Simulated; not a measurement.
# Cu2Al4, r2SCAN: a self-consistent calculation at fixed positions

Program: an electronic-structure code (development build), plane waves with its own PAW datasets. The cell matches entry 9012196 of the Crystallography Open Database, at 1.042 times its volume per atom.

## Input

Lengths are in Å, energies in eV and positions fractional. Keys for the starting density, mixing and convergence are left out.

```yaml
crystal:
  lattice:
    - [0.0, 0.0, 4.943824]
    - [3.075064, -3.075064, 2.471912]
    - [3.075064, 3.075064, -2.471912]
  atoms:
    - { symbol: Cu, position: [0.25, 0.0, 0.0] }
    - { symbol: Cu, position: [0.75, 0.0, 0.0] }
    - { symbol: Al, position: [0.6581, 0.5, 0.8162] }
    - { symbol: Al, position: [0.1581, 0.1838, 0.5] }
    - { symbol: Al, position: [0.3419, 0.5, 0.1838] }
    - { symbol: Al, position: [0.8419, 0.8162, 0.5] }
kpoints:
  mp_grid: { grid: [5, 4, 4], shift: [0.5, 0.0, 0.0] }
magnetization:
  spin_polarized: false
scf:
  occupations: { method: gaussian, width: 0.0414 }
  lower_state_search: "off"
hamiltonian:
  pseudopotentials: { kind: paw }
  xc: r2scan
basis:
  ecutwfc: 500
```

## Result

- Free energy: -15424.7763 eV per cell, -2570.7960 eV per atom (its zero depends on the PAW datasets)
- Energy extrapolated to zero smearing: -15424.7739 eV per cell
- Valence electrons: 50
- k-points at the start of the run: 27
- Spin: not polarised

Electrons near each atom are the smooth valence density's integral over a sphere (radii in Å: Cu 1.40, Al 1.40). The spheres may overlap, only waves up to 11 Å⁻¹ are summed, and the values aren't ionic charges.

| Atom | Electrons |
|---|---|
| Cu 1 | 18.89 |
| Cu 2 | 18.89 |
| Al 3 | 2.04 |
| Al 4 | 2.04 |
| Al 5 | 2.04 |
| Al 6 | 2.04 |

Long-wave Fourier components of the smooth valence density, as its integral over the cell times exp(-iG·r), in electrons:

| h k l | d, Å | Re | Im |
|---|---|---|---|
| 0 0 1 | 4.349 | 31.5 | 0.00 |
| 0 1 0 | 4.349 | 31.5 | 0.00 |
| 0 1 1 | 3.075 | 28.7 | 0.00 |
| 0 1 -1 | 3.075 | 28.7 | 0.00 |
| 2 1 -1 | 2.472 | -26.0 | 0.00 |
| 1 0 1 | 2.404 | -0.10 | 0.00 |
| 1 0 -2 | 2.404 | 0.10 | 0.00 |
| 1 1 1 | 2.404 | 0.10 | 0.00 |
| 1 1 -2 | 2.404 | -0.10 | 0.00 |
| 1 2 0 | 2.404 | -0.10 | 0.00 |
| 1 2 -1 | 2.404 | 0.10 | 0.00 |
| 1 -1 0 | 2.404 | 0.10 | 0.00 |
| 1 -1 -1 | 2.404 | -0.10 | 0.00 |
| 0 0 2 | 2.174 | 24.0 | 0.00 |

This state isn't known to be the ground state.
